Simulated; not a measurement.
# Bi2O2I2, r2SCAN: a self-consistent calculation at fixed positions

Program: an electronic-structure code (development build), plane waves with its own PAW datasets. The cell is strained, with displaced atoms. It was generated, and needn't be a real material.

## Input

Lengths are in Å, energies in eV and positions fractional. Keys for the starting density, mixing and convergence are left out.

```yaml
crystal:
  lattice:
    - [3.875408, 0.103462, -0.006399]
    - [0.103462, 3.947988, -0.061488]
    - [-0.014659, -0.14086, 9.032278]
  atoms:
    - { symbol: Bi, position: [0.989362, 0.446343, 0.133176] }
    - { symbol: Bi, position: [0.483879, 0.027203, 0.839835] }
    - { symbol: O, position: [0.02378, 0.01893, 0.015523] }
    - { symbol: O, position: [0.473524, 0.58539, 0.975369] }
    - { symbol: I, position: [0.027872, 0.505298, 0.675521] }
    - { symbol: I, position: [0.492075, 0.052022, 0.32604] }
kpoints:
  mp_grid: { grid: [5, 5, 2], shift: [0.0, 0.5, 0.5] }
magnetization:
  spin_polarized: false
scf:
  occupations: { method: fermi_dirac }
  lower_state_search: "off"
hamiltonian:
  pseudopotentials: { kind: paw }
  xc: r2scan
basis:
  ecutwfc: 500
```

## Result

- Free energy: -41014.6435 eV per cell, -6835.7739 eV per atom (its zero depends on the PAW datasets)
- Energy extrapolated to zero smearing: -41014.6435 eV per cell
- Valence electrons: 76
- k-points at the start of the run: 25
- Spin: not polarised

Electrons near each atom are the smooth valence density's integral over a sphere (radii in Å: Bi 1.40, O 0.95, I 1.40). The spheres may overlap, only waves up to 11 Å⁻¹ are summed, and the values aren't ionic charges.

| Atom | Electrons |
|---|---|
| Bi 1 | 12.82 |
| Bi 2 | 12.66 |
| O 3 | 5.74 |
| O 4 | 5.66 |
| I 5 | 15.19 |
| I 6 | 15.17 |

Long-wave Fourier components of the smooth valence density, as its integral over the cell times exp(-iG·r), in electrons:

| h k l | d, Å | Re | Im |
|---|---|---|---|
| 0 0 1 | 9.029 | 13.6 | 1.74 |
| 0 0 2 | 4.514 | -10.9 | -0.19 |
| 0 1 0 | 3.942 | 0.40 | -6.43 |
| 1 0 0 | 3.871 | -0.14 | -4.64 |
| 0 1 -1 | 3.655 | 4.93 | 7.87 |
| 0 1 1 | 3.573 | -5.08 | -6.50 |
| 1 0 -1 | 3.561 | -1.08 | -5.12 |
| 1 0 1 | 3.555 | 4.05 | 4.26 |
| 0 1 -2 | 3.016 | -2.23 | -24.1 |
| 0 0 3 | 3.010 | 14.2 | -3.27 |
| 1 0 -2 | 2.942 | 2.24 | 33.0 |
| 1 0 2 | 2.936 | 2.83 | -32.4 |
| 0 1 2 | 2.925 | -0.47 | 31.6 |
| 1 1 0 | 2.838 | -24.6 | -0.43 |

This state isn't known to be the ground state.
